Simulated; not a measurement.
# IrCl2F6, PBE with spin-orbit coupling: a self-consistent calculation at fixed positions

Program: an electronic-structure code (development build), plane waves with its own PAW datasets. The cell is a known structure type with other elements put in, then strained and with its atoms displaced. It was generated, and needn't be a real material.

## Input

Lengths are in Å, energies in eV and positions fractional. Keys for the starting density, mixing and convergence are left out.

```yaml
crystal:
  lattice:
    - [5.505812, 0.057668, 0.061145]
    - [-2.702963, 4.768648, -0.053257]
    - [0.049061, -0.021017, 4.499214]
  atoms:
    - { symbol: Ir, position: [0.004547, 0.99852, 0.511782] }
    - { symbol: Cl, position: [0.674136, 0.348835, 0.20879] }
    - { symbol: Cl, position: [0.338677, 0.67178, 0.791081] }
    - { symbol: F, position: [0.143429, 0.296021, 0.289993] }
    - { symbol: F, position: [0.699771, 0.854281, 0.280686] }
    - { symbol: F, position: [0.148284, 0.844797, 0.291153] }
    - { symbol: F, position: [0.297342, 0.156412, 0.713702] }
    - { symbol: F, position: [0.855014, 0.705779, 0.733606] }
    - { symbol: F, position: [0.844645, 0.146435, 0.708918] }
kpoints:
  mp_grid: { grid: [4, 4, 4], shift: [0.5, 0.5, 0.5] }
magnetization:
  noncollinear: true
  spin_orbit: true
scf:
  occupations: { method: fermi_dirac }
hamiltonian:
  pseudopotentials: { kind: paw_fr }
  xc: pbe
basis:
  ecutwfc: 420
```

## Result

- Free energy: -18963.9327 eV per cell, -2107.1036 eV per atom (its zero depends on the PAW datasets)
- Energy extrapolated to zero smearing: -18963.7818 eV per cell
- Valence electrons: 73
- k-points at the start of the run: 32
- Spin: spinor wavefunctions, with every site's spin moment under 0.01 μB

Electrons near each atom are the smooth valence density's integral over a sphere (radii in Å: Ir 1.40, Cl 1.28, F 0.96). The spheres may overlap, only waves up to 11 Å⁻¹ are summed, and the values aren't ionic charges.

| Atom | Electrons |
|---|---|
| Ir 1 | 19.42 |
| Cl 2 | 5.95 |
| Cl 3 | 5.96 |
| F 4 | 6.80 |
| F 5 | 6.74 |
| F 6 | 6.84 |
| F 7 | 6.86 |
| F 8 | 6.81 |
| F 9 | 6.86 |

Long-wave Fourier components of the smooth valence density, as its integral over the cell times exp(-iG·r), in electrons:

| h k l | d, Å | Re | Im |
|---|---|---|---|
| 1 0 0 | 4.818 | 19.0 | 0.02 |
| 0 1 0 | 4.796 | 18.6 | 0.48 |
| 1 -1 0 | 4.731 | 18.7 | -0.15 |
| 0 0 1 | 4.498 | -18.0 | 1.00 |
| 1 0 1 | 3.312 | -14.0 | 1.60 |
| 1 -1 1 | 3.300 | -12.0 | 0.94 |
| 0 1 -1 | 3.297 | -14.6 | -0.20 |
| 0 1 1 | 3.265 | -12.9 | 1.99 |
| 1 0 -1 | 3.264 | -12.8 | 0.66 |
| 1 -1 -1 | 3.222 | -13.7 | -1.37 |
| 1 1 0 | 2.791 | 5.94 | -0.05 |
| 2 -1 0 | 2.752 | 5.57 | -1.18 |
| 1 -2 0 | 2.740 | 5.50 | 1.07 |
| 2 0 0 | 2.409 | -7.79 | -0.54 |

A later search on this cell and these settings reached a state 2.4 meV per atom lower, so the state above isn't the ground state.
